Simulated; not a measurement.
# Ba2NdNbO5F, r2SCAN: a self-consistent calculation at fixed positions

Program: an electronic-structure code (development build), plane waves with its own PAW datasets. The cell is a crystal's, with a point defect. It was generated, and needn't be a real material.

## Input

Lengths are in Å, energies in eV and positions fractional. Keys for the starting density, mixing and convergence are left out.

```yaml
crystal:
  lattice:
    - [1.766835, 3.008512, 4.826769]
    - [1.745116, -3.029502, 4.847415]
    - [3.419708, 0.029273, -4.804276]
  atoms:
    - { symbol: Ba, position: [0.238243, 0.262706, 0.753538] }
    - { symbol: Ba, position: [0.743232, 0.734107, 0.231041] }
    - { symbol: Nd, position: [0.00712, 0.013152, 0.998844] }
    - { symbol: Nb, position: [0.515867, 0.49366, 0.503612] }
    - { symbol: O, position: [0.283708, 0.286776, 0.37073] }
    - { symbol: O, position: [0.725795, 0.721247, 0.664898] }
    - { symbol: O, position: [0.265261, 0.765282, 0.729824] }
    - { symbol: F, position: [0.238842, 0.738198, 0.268041] }
    - { symbol: O, position: [0.706109, 0.233604, 0.254012] }
    - { symbol: O, position: [0.765373, 0.259703, 0.728866] }
kpoints:
  mp_grid: { grid: [4, 4, 4], shift: [0.5, 0.5, 0.5] }
magnetization:
  spin_polarized: false
scf:
  occupations: { method: fermi_dirac, width: 0.0366 }
  lower_state_search: standard
hamiltonian:
  pseudopotentials: { kind: paw }
  xc: r2scan
basis:
  ecutwfc: 500
```

## Result

- Free energy: -27502.7502 eV per cell, -2750.2750 eV per atom (its zero depends on the PAW datasets)
- Energy extrapolated to zero smearing: -27502.7213 eV per cell
- Valence electrons: 84
- k-points at the start of the run: 32
- Spin: not polarised

Electrons near each atom are the smooth valence density's integral over a sphere (radii in Å: Ba 1.40, Nd 1.40, Nb 1.40, O 0.95, F 0.96). The spheres may overlap, only waves up to 11 Å⁻¹ are summed, and the values aren't ionic charges.

| Atom | Electrons |
|---|---|
| Ba 1 | 7.40 |
| Ba 2 | 7.37 |
| Nd 3 | 11.82 |
| Nb 4 | 12.52 |
| O 5 | 5.79 |
| O 6 | 5.79 |
| O 7 | 5.76 |
| F 8 | 6.81 |
| O 9 | 5.80 |
| O 10 | 5.79 |

Long-wave Fourier components of the smooth valence density, as its integral over the cell times exp(-iG·r), in electrons:

| h k l | d, Å | Re | Im |
|---|---|---|---|
| 1 0 0 | 4.921 | -2.36 | -0.49 |
| 0 1 0 | 4.912 | -2.64 | -0.38 |
| 0 0 1 | 4.854 | -7.63 | 0.25 |
| 1 1 -1 | 4.826 | -3.89 | -0.18 |
| 0 1 -1 | 4.239 | 15.9 | 0.36 |
| 1 1 0 | 4.236 | 18.8 | -0.93 |
| 1 0 -1 | 4.198 | 17.5 | -0.95 |
| 1 -1 0 | 3.019 | 10.2 | -1.03 |
| 1 0 1 | 3.005 | 12.9 | 1.88 |
| 1 2 -1 | 2.988 | 9.50 | -1.34 |
| 0 1 1 | 2.986 | 14.8 | 0.40 |
| 2 1 -1 | 2.977 | 12.4 | -2.82 |
| 1 1 -2 | 2.948 | 7.65 | -0.28 |
| 1 -1 1 | 2.574 | -4.19 | 2.54 |

This state isn't known to be the ground state.
